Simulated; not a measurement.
# Y2Zn2Re2, r2SCAN: a self-consistent calculation at fixed positions

Program: an electronic-structure code (development build), plane waves with its own PAW datasets. The cell is a known structure type with other elements put in, at an estimated volume. It was generated, and needn't be a real material.

## Input

Lengths are in Å, energies in eV and positions fractional. Keys for the starting density, mixing and convergence are left out.

```yaml
crystal:
  lattice:
    - [4.429876, 0.0, 0.0]
    - [-2.214938, 3.836387, 0.0]
    - [0.0, 0.0, 7.259097]
  atoms:
    - { symbol: "Y", position: [0.0, 0.0, 0.247] }
    - { symbol: "Y", position: [0.0, 0.0, 0.747] }
    - { symbol: Zn, position: [0.3333, 0.6667, 0.0518] }
    - { symbol: Zn, position: [0.6666, 0.3333, 0.5518] }
    - { symbol: Re, position: [0.3333, 0.6667, 0.467], spin: 2.0 }
    - { symbol: Re, position: [0.6666, 0.3333, 0.967], spin: 2.0 }
kpoints:
  mp_grid: { grid: [5, 5, 3], shift: [0.0, 0.0, 0.5] }
magnetization:
  spin_polarized: true
scf:
  occupations: { method: fermi_dirac }
hamiltonian:
  pseudopotentials: { kind: paw }
  xc: r2scan
basis:
  ecutwfc: 500
```

## Result

- Free energy: -36130.0136 eV per cell, -6021.6689 eV per atom (its zero depends on the PAW datasets)
- Energy extrapolated to zero smearing: -36129.9401 eV per cell
- Valence electrons: 76
- k-points at the start of the run: 24
- Spin: collinear
- Total spin moment of the cell: about 3.1 μB

Electrons near each atom are the smooth valence density's integral over a sphere (radii in Å: Y 1.40, Zn 1.40, Re 1.40). The spheres may overlap, only waves up to 11 Å⁻¹ are summed, and the values aren't ionic charges. The spin moments are the program's own, from other spheres that don't overlap.

| Atom | Electrons | Spin moment, μB |
|---|---|---|
| Y 1 | 8.88 | -0.06 |
| Y 2 | 8.88 | -0.06 |
| Zn 3 | 11.55 | -0.04 |
| Zn 4 | 11.55 | -0.04 |
| Re 5 | 13.55 | 1.37 |
| Re 6 | 13.55 | 1.37 |

Long-wave Fourier components of the smooth valence density, as its integral over the cell times exp(-iG·r), in electrons:

| h k l | d, Å | Re | Im |
|---|---|---|---|
| 0 1 0 | 3.836 | -6.41 | 0.00 |
| 1 0 0 | 3.836 | -6.42 | -0.01 |
| 1 -1 0 | 3.836 | -6.42 | -0.01 |
| 0 0 2 | 3.630 | 20.2 | -3.80 |
| 0 1 1 | 3.392 | 8.31 | -0.95 |
| 0 1 -1 | 3.392 | -8.31 | -0.95 |
| 1 0 1 | 3.392 | -8.31 | 0.95 |
| 1 0 -1 | 3.392 | 8.31 | 0.95 |
| 1 -1 1 | 3.392 | 8.31 | -0.95 |
| 1 -1 -1 | 3.392 | -8.31 | -0.95 |
| 0 1 2 | 2.637 | -21.5 | 1.54 |
| 0 1 -2 | 2.637 | -21.5 | -1.54 |
| 1 0 2 | 2.637 | -21.5 | 1.54 |
| 1 0 -2 | 2.637 | -21.5 | -1.54 |

This state isn't known to be the ground state.
